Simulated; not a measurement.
# GeCo2, r2SCAN: a self-consistent calculation at fixed positions

Program: an electronic-structure code (development build), plane waves with its own PAW datasets. The cell is a known structure type with other elements put in, then strained and with its atoms displaced. It was generated, and needn't be a real material.

## Input

Lengths are in Å, energies in eV and positions fractional. Keys for the starting density, mixing and convergence are left out.

```yaml
crystal:
  lattice:
    - [0.003249, 2.982717, 2.984076]
    - [2.996019, -0.021743, 3.009068]
    - [2.994429, 3.006119, -0.020154]
  atoms:
    - { symbol: Ge, position: [0.001187, 0.977791, 0.997666] }
    - { symbol: Co, position: [0.263666, 0.300509, 0.165477] }
    - { symbol: Co, position: [0.712129, 0.76802, 0.760942] }
kpoints:
  mp_grid: { grid: [5, 5, 5], shift: [0.0, 0.0, 0.0] }
magnetization:
  spin_polarized: false
scf:
  occupations: { method: fermi_dirac }
  lower_state_search: "off"
hamiltonian:
  pseudopotentials: { kind: paw }
  xc: r2scan
basis:
  ecutwfc: 500
```

## Result

- Free energy: -14563.1695 eV per cell, -4854.3898 eV per atom (its zero depends on the PAW datasets)
- Energy extrapolated to zero smearing: -14563.0709 eV per cell
- Valence electrons: 48
- k-points at the start of the run: 63
- Spin: not polarised

Electrons near each atom are the smooth valence density's integral over a sphere (radii in Å: Ge 1.40, Co 1.39). The spheres may overlap, only waves up to 11 Å⁻¹ are summed, and the values aren't ionic charges.

| Atom | Electrons |
|---|---|
| Ge 1 | 13.09 |
| Co 2 | 16.35 |
| Co 3 | 16.34 |

Long-wave Fourier components of the smooth valence density, as its integral over the cell times exp(-iG·r), in electrons:

| h k l | d, Å | Re | Im |
|---|---|---|---|
| 0 1 0 | 3.485 | 7.60 | 2.06 |
| 0 0 1 | 3.482 | 18.2 | 1.98 |
| 1 1 1 | 3.451 | 9.28 | 1.43 |
| 1 0 0 | 3.446 | 6.00 | -0.42 |
| 1 1 0 | 3.006 | -14.4 | 4.68 |
| 1 0 1 | 3.005 | -14.1 | -7.50 |
| 0 1 1 | 2.994 | -15.1 | 1.12 |
| 0 1 -1 | 2.142 | 24.5 | -7.12 |
| 1 2 1 | 2.123 | 27.2 | -0.33 |
| 1 1 2 | 2.121 | 25.6 | 7.27 |
| 1 -1 0 | 2.120 | 26.7 | 4.66 |
| 1 0 -1 | 2.120 | 25.4 | -2.95 |
| 2 1 1 | 2.110 | 27.1 | 4.37 |
| 1 2 0 | 1.820 | 12.3 | -0.38 |

This state isn't known to be the ground state.
